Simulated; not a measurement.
# Be18O18, r2SCAN +U: a self-consistent calculation at fixed positions

Program: an electronic-structure code (development build), plane waves with its own PAW datasets. The cell is a crystal's, with a point defect. It was generated, and needn't be a real material.

## Input

Lengths are in Å, energies in eV and positions fractional. Keys for the starting density, mixing and convergence are left out.

```yaml
crystal:
  lattice:
    - [8.20529426, 0.0, 0.0]
    - [-4.10264713, 7.10599327, 0.0]
    - [0.0, 0.0, 4.41718341]
  atoms:
    - { symbol: Be, position: [0.111111111, 0.888888889, 0.0] }
    - { symbol: Be, position: [0.111111111, 0.222222222, 0.0] }
    - { symbol: Be, position: [0.122368827, 0.561184414, 0.006129826] }
    - { symbol: Be, position: [0.444444444, 0.888888889, 0.0] }
    - { symbol: Be, position: [0.444444444, 0.222222222, 0.0] }
    - { symbol: Be, position: [0.444444444, 0.555555556, 0.0] }
    - { symbol: Be, position: [0.777777778, 0.888888889, 0.0] }
    - { symbol: Be, position: [0.77214892, 0.210964506, 0.006129826] }
    - { symbol: Be, position: [0.77214892, 0.561184414, 0.006129826] }
    - { symbol: Be, position: [0.222222222, 0.777777778, 0.5] }
    - { symbol: Be, position: [0.222222222, 0.111111111, 0.5] }
    - { symbol: Be, position: [0.222222222, 0.444444444, 0.5] }
    - { symbol: Be, position: [0.555555556, 0.777777778, 0.5] }
    - { symbol: Be, position: [0.555555556, 0.111111111, 0.5] }
    - { symbol: Be, position: [0.555555556, 0.444444444, 0.5] }
    - { symbol: Be, position: [0.888888889, 0.777777778, 0.5] }
    - { symbol: Be, position: [0.888888889, 0.111111111, 0.5] }
    - { symbol: Be, position: [0.888888889, 0.444444444, 0.480880278] }
    - { symbol: O, position: [0.111111111, 0.888888889, 0.379] }
    - { symbol: O, position: [0.111111111, 0.222222222, 0.379] }
    - { symbol: O, position: [0.111111111, 0.555555556, 0.379] }
    - { symbol: O, position: [0.444444444, 0.888888889, 0.379] }
    - { symbol: O, position: [0.444444444, 0.222222222, 0.379] }
    - { symbol: O, position: [0.444444444, 0.555555556, 0.379] }
    - { symbol: O, position: [0.777777778, 0.888888889, 0.379] }
    - { symbol: O, position: [0.777777778, 0.222222222, 0.379] }
    - { symbol: O, position: [0.777777778, 0.555555556, 0.379] }
    - { symbol: O, position: [0.222222222, 0.777777778, 0.879] }
    - { symbol: O, position: [0.222222222, 0.111111111, 0.879] }
    - { symbol: O, position: [0.222222222, 0.444444444, 0.879] }
    - { symbol: O, position: [0.555555556, 0.777777778, 0.879] }
    - { symbol: O, position: [0.555555556, 0.111111111, 0.879] }
    - { symbol: O, position: [0.555555556, 0.444444444, 0.879] }
    - { symbol: O, position: [0.888888889, 0.777777778, 0.879] }
    - { symbol: O, position: [0.888888889, 0.111111111, 0.879] }
    - { symbol: O, position: [0.888888889, 0.444444444, 0.879], spin: 1.0 }
kpoints:
  mp_grid: { grid: [3, 3, 4], shift: [0.0, 0.0, 0.0] }
magnetization:
  spin_polarized: true
scf:
  occupations: { method: fermi_dirac }
hamiltonian:
  pseudopotentials: { kind: paw }
  xc: r2scan
  hubbard:
    projectors: all-electron-ortho-atomic
    sites: [{ species: O, l: p, u_eff: 7.1 }]
basis:
  ecutwfc: 500
total_charge: 1
```

## Result

- Free energy: -11954.1232 eV per cell, -332.0590 eV per atom (its zero depends on the PAW datasets)
- Energy extrapolated to zero smearing: -11954.1232 eV per cell
- Valence electrons: 143
- k-points at the start of the run: 19 (the crystal's symmetry wasn't imposed)
- Spin: collinear
- Total spin moment of the cell: about 1.0 μB

Electrons near each atom are the smooth valence density's integral over a sphere (radii in Å: Be 1.31, O 0.95). The spheres may overlap, only waves up to 11 Å⁻¹ are summed, and the values aren't ionic charges. The spin moments are the program's own, from other spheres that don't overlap.

| Atom | Electrons | Spin moment, μB |
|---|---|---|
| Be 1 | 4.08 | 0.00 |
| Be 2 | 4.08 | 0.00 |
| Be 3 | 4.06 | 0.00 |
| Be 4 | 4.07 | 0.00 |
| Be 5 | 4.08 | 0.00 |
| Be 6 | 4.08 | 0.00 |
| Be 7 | 4.07 | 0.00 |
| Be 8 | 4.00 | 0.01 |
| Be 9 | 4.06 | 0.00 |
| Be 10 | 4.08 | 0.00 |
| Be 11 | 4.08 | 0.00 |
| Be 12 | 4.08 | 0.00 |
| Be 13 | 4.09 | 0.00 |
| Be 14 | 4.08 | 0.00 |
| Be 15 | 4.08 | 0.00 |
| Be 16 | 4.08 | 0.00 |
| Be 17 | 4.08 | 0.00 |
| Be 18 | 4.09 | 0.00 |
| O 19 | 6.01 | 0.00 |
| O 20 | 6.01 | 0.00 |
| O 21 | 6.02 | 0.00 |
| O 22 | 6.00 | 0.00 |
| O 23 | 6.01 | 0.00 |
| O 24 | 6.01 | 0.00 |
| O 25 | 6.00 | 0.00 |
| O 26 | 6.01 | 0.01 |
| O 27 | 6.02 | 0.00 |
| O 28 | 6.01 | 0.02 |
| O 29 | 6.00 | 0.00 |
| O 30 | 6.01 | 0.00 |
| O 31 | 6.01 | 0.00 |
| O 32 | 6.01 | 0.02 |
| O 33 | 6.01 | 0.00 |
| O 34 | 6.01 | 0.02 |
| O 35 | 6.01 | 0.02 |
| O 36 | 5.62 | 0.69 |

Long-wave Fourier components of the smooth valence density, as its integral over the cell times exp(-iG·r), in electrons:

| h k l | d, Å | Re | Im |
|---|---|---|---|
| 1 0 0 | 7.106 | -0.42 | -0.30 |
| 1 -1 0 | 7.106 | 0.47 | 0.21 |
| 0 1 0 | 7.106 | 0.41 | 0.21 |
| 0 0 1 | 4.417 | -0.32 | -0.52 |
| 2 -1 0 | 4.103 | 0.26 | 0.44 |
| 1 1 0 | 4.103 | 0.20 | 0.37 |
| 1 -2 0 | 4.103 | -0.42 | 0.01 |
| 1 0 1 | 3.752 | -0.05 | -0.48 |
| 1 0 -1 | 3.752 | -0.55 | 0.10 |
| 1 -1 1 | 3.752 | 0.19 | 0.53 |
| 1 -1 -1 | 3.752 | 0.44 | -0.20 |
| 0 1 1 | 3.752 | 0.15 | 0.44 |
| 0 1 -1 | 3.752 | 0.42 | -0.19 |
| 2 0 0 | 3.553 | -0.11 | -0.52 |

This state isn't known to be the ground state.
